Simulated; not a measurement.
# Eu2SbO2, a composed functional: a self-consistent calculation at fixed positions

Program: an electronic-structure code (development build), plane waves with its own PAW datasets. The cell is a known structure type with other elements put in, at an estimated volume. It was generated, and needn't be a real material.

## Input

Lengths are in Å, energies in eV and positions fractional. Keys for the starting density, mixing and convergence are left out.

```yaml
crystal:
  lattice:
    - [0.0, 4.07873466, 0.0]
    - [4.07873466, 0.0, 0.0]
    - [2.03936733, 2.03936733, -6.94416157]
  atoms:
    - { symbol: Eu, position: [0.344, 0.344, 0.312], spin: 7.0 }
    - { symbol: Eu, position: [0.656, 0.656, 0.688], spin: 7.0 }
    - { symbol: Sb, position: [0.0, 0.0, 0.0] }
    - { symbol: O, position: [0.25, 0.75, 0.5] }
    - { symbol: O, position: [0.75, 0.25, 0.5] }
kpoints:
  mp_grid: { grid: [5, 5, 3], shift: [0, 0, 0] }
magnetization:
  spin_polarized: true
scf:
  occupations: { method: fermi_dirac, width: 0.0481 }
hamiltonian:
  pseudopotentials: { kind: paw }
  xc: { exchange: pbesol, correlation: pbesol, exx: { coeff: 0.366 } }
basis:
  ecutwfc: 420
```

## Result

- Free energy: -24991.6658 eV per cell, -4998.3332 eV per atom (its zero depends on the PAW datasets)
- Energy extrapolated to zero smearing: -24991.6650 eV per cell
- Valence electrons: 61
- k-points at the start of the run: 24
- Spin: collinear
- Total spin moment of the cell: about 11.8 μB

Electrons near each atom are the smooth valence density's integral over a sphere (radii in Å: Eu 1.40, Sb 1.40, O 0.95). The spheres may overlap, only waves up to 11 Å⁻¹ are summed, and the values aren't ionic charges. The spin moments are the program's own, from other spheres that don't overlap.

| Atom | Electrons | Spin moment, μB |
|---|---|---|
| Eu 1 | 14.44 | 5.95 |
| Eu 2 | 14.44 | 5.95 |
| Sb 3 | 13.03 | -0.17 |
| O 4 | 5.67 | -0.06 |
| O 5 | 5.67 | -0.06 |

Long-wave Fourier components of the smooth valence density, as its integral over the cell times exp(-iG·r), in electrons:

| h k l | d, Å | Re | Im |
|---|---|---|---|
| 0 0 1 | 6.944 | -9.51 | 0.00 |
| 0 1 0 | 3.913 | -2.02 | 0.00 |
| 0 1 1 | 3.913 | -2.02 | 0.00 |
| 1 0 0 | 3.913 | -2.02 | 0.00 |
| 1 0 1 | 3.913 | -2.02 | 0.00 |
| 0 0 2 | 3.472 | 4.76 | 0.00 |
| 0 1 2 | 3.060 | 27.8 | 0.00 |
| 0 1 -1 | 3.060 | 27.8 | 0.00 |
| 1 0 2 | 3.060 | 27.8 | 0.00 |
| 1 0 -1 | 3.060 | 27.8 | 0.00 |
| 1 1 1 | 2.884 | 17.9 | 0.00 |
| 1 -1 0 | 2.884 | 17.9 | 0.00 |
| 1 1 0 | 2.663 | 9.90 | 0.00 |
| 1 1 2 | 2.663 | 9.89 | 0.00 |

This state isn't known to be the ground state.
